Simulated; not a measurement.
# LiTe, r2SCAN: a self-consistent calculation at fixed positions

Program: an electronic-structure code (development build), plane waves with its own PAW datasets. The system is an isolated atom, molecule or cluster in a periodic box.

## Input

Lengths are in Å, energies in eV and positions fractional. Keys for the starting density, mixing and convergence are left out.

```yaml
crystal:
  lattice:
    - [10.273761, 0.0, 0.0]
    - [0.0, 13.44374, 0.0]
    - [0.0, 0.0, 11.598691]
  atoms:
    - { symbol: Li, position: [0.852328, 0.01522, 0.297664] }
    - { symbol: Te, position: [0.830111, 0.1586, 0.162971] }
kpoints:
  mp_grid: { grid: [1, 1, 1], shift: [0.0, 0.0, 0.0] }
magnetization:
  spin_polarized: false
scf:
  occupations: { method: fermi_dirac }
  lower_state_search: "off"
hamiltonian:
  pseudopotentials: { kind: paw }
  xc: r2scan
basis:
  ecutwfc: 500
```

## Result

- Free energy: -7198.5692 eV per cell, -3599.2846 eV per atom (its zero depends on the PAW datasets)
- Energy extrapolated to zero smearing: -7198.4554 eV per cell
- Valence electrons: 19
- k-points at the start of the run: 1
- Spin: not polarised

Electrons near each atom are the smooth valence density's integral over a sphere (radii in Å: Li 1.40, Te 1.40). The spheres may overlap, only waves up to 11 Å⁻¹ are summed, and the values aren't ionic charges.

| Atom | Electrons |
|---|---|
| Li 1 | 2.44 |
| Te 2 | 14.00 |

Long-wave Fourier components of the smooth valence density, as its integral over the cell times exp(-iG·r), in electrons:

| h k l | d, Å | Re | Im |
|---|---|---|---|
| 0 1 0 | 13.444 | 11.1 | -13.7 |
| 0 0 1 | 11.599 | 7.54 | -15.8 |
| 1 0 0 | 10.274 | 8.91 | 15.5 |
| 0 1 1 | 8.782 | -7.51 | -15.8 |
| 0 1 -1 | 8.782 | 14.9 | 2.85 |
| 1 1 0 | 8.163 | 16.6 | 2.77 |
| 1 -1 0 | 8.163 | -5.94 | 15.3 |
| 1 0 1 | 7.691 | 16.3 | -1.20 |
| 1 0 -1 | 7.691 | -9.55 | 13.7 |
| 0 2 0 | 6.722 | -3.61 | -13.7 |
| 1 1 1 | 6.676 | 9.47 | -13.6 |
| 1 1 -1 | 6.676 | 4.53 | 13.9 |
| 1 -1 1 | 6.676 | 8.97 | 10.7 |
| 1 -1 -1 | 6.676 | -16.5 | 1.32 |

This state isn't known to be the ground state.
